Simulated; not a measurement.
# In4I2Ca2, r2SCAN50: a self-consistent calculation at fixed positions

Program: an electronic-structure code (development build), plane waves with its own PAW datasets. The cell is a known structure type with other elements put in, at an estimated volume. It was generated, and needn't be a real material.

## Input

Lengths are in Å, energies in eV and positions fractional. Keys for the starting density, mixing and convergence are left out.

```yaml
crystal:
  lattice:
    - [4.969385, 0.0, 0.0]
    - [2.484692, -5.851972, 0.0]
    - [0.0, 0.0, -8.27258]
  atoms:
    - { symbol: In, position: [0.36418, 0.27164, 0.94871] }
    - { symbol: In, position: [0.63582, 0.72836, 0.44871] }
    - { symbol: In, position: [0.63582, 0.72836, 0.05129] }
    - { symbol: In, position: [0.36418, 0.27164, 0.55129] }
    - { symbol: I, position: [0.78843, 0.42314, 0.75] }
    - { symbol: I, position: [0.21157, 0.57686, 0.25] }
    - { symbol: Ca, position: [0.07451, 0.85098, 0.75] }
    - { symbol: Ca, position: [0.92549, 0.14902, 0.25] }
kpoints:
  mp_grid: { grid: [3, 2, 1], shift: [0, 0, 0] }
magnetization:
  spin_polarized: false
scf:
  occupations: { method: cold, width: 0.1754 }
hamiltonian:
  pseudopotentials: { kind: paw }
  xc: r2scan50
basis:
  ecutwfc: 500
```

## Result

The hybrid ran on the mesh above. Its free energy and density were then corrected to a 4×3×2 mesh, by adding the change that an r2SCAN run showed between the two meshes.

- Free energy: -41144.2124 eV per cell, -5143.0265 eV per atom (its zero depends on the PAW datasets)
- Valence electrons: 106
- k-points at the start of the run: 4
- Spin: not polarised

Electrons near each atom are the smooth valence density's integral over a sphere (radii in Å: In 1.40, I 1.40, Ca 1.40). The spheres may overlap, only waves up to 11 Å⁻¹ are summed, and the values aren't ionic charges.

| Atom | Electrons |
|---|---|
| In 1 | 11.40 |
| In 2 | 11.40 |
| In 3 | 11.40 |
| In 4 | 11.40 |
| I 5 | 15.17 |
| I 6 | 15.17 |
| Ca 7 | 8.24 |
| Ca 8 | 8.24 |

Long-wave Fourier components of the smooth valence density, as its integral over the cell times exp(-iG·r), in electrons:

| h k l | d, Å | Re | Im |
|---|---|---|---|
| 0 1 0 | 5.852 | -22.0 | 0.00 |
| 0 1 1 | 4.777 | 13.5 | 0.00 |
| 0 1 -1 | 4.777 | -13.5 | 0.00 |
| 1 0 0 | 4.574 | -7.07 | 0.00 |
| 1 1 0 | 4.574 | -7.06 | 0.00 |
| 0 0 2 | 4.136 | -8.31 | 0.00 |
| 1 1 1 | 4.003 | 9.08 | 0.00 |
| 1 1 -1 | 4.003 | -9.08 | 0.00 |
| 1 0 1 | 4.003 | -9.04 | 0.00 |
| 1 0 -1 | 4.003 | 9.04 | 0.00 |
| 0 1 2 | 3.378 | 9.10 | 0.00 |
| 0 1 -2 | 3.378 | 9.10 | 0.00 |
| 1 2 0 | 3.069 | 13.9 | 0.00 |
| 1 -1 0 | 3.069 | 13.9 | 0.00 |

This state isn't known to be the ground state.
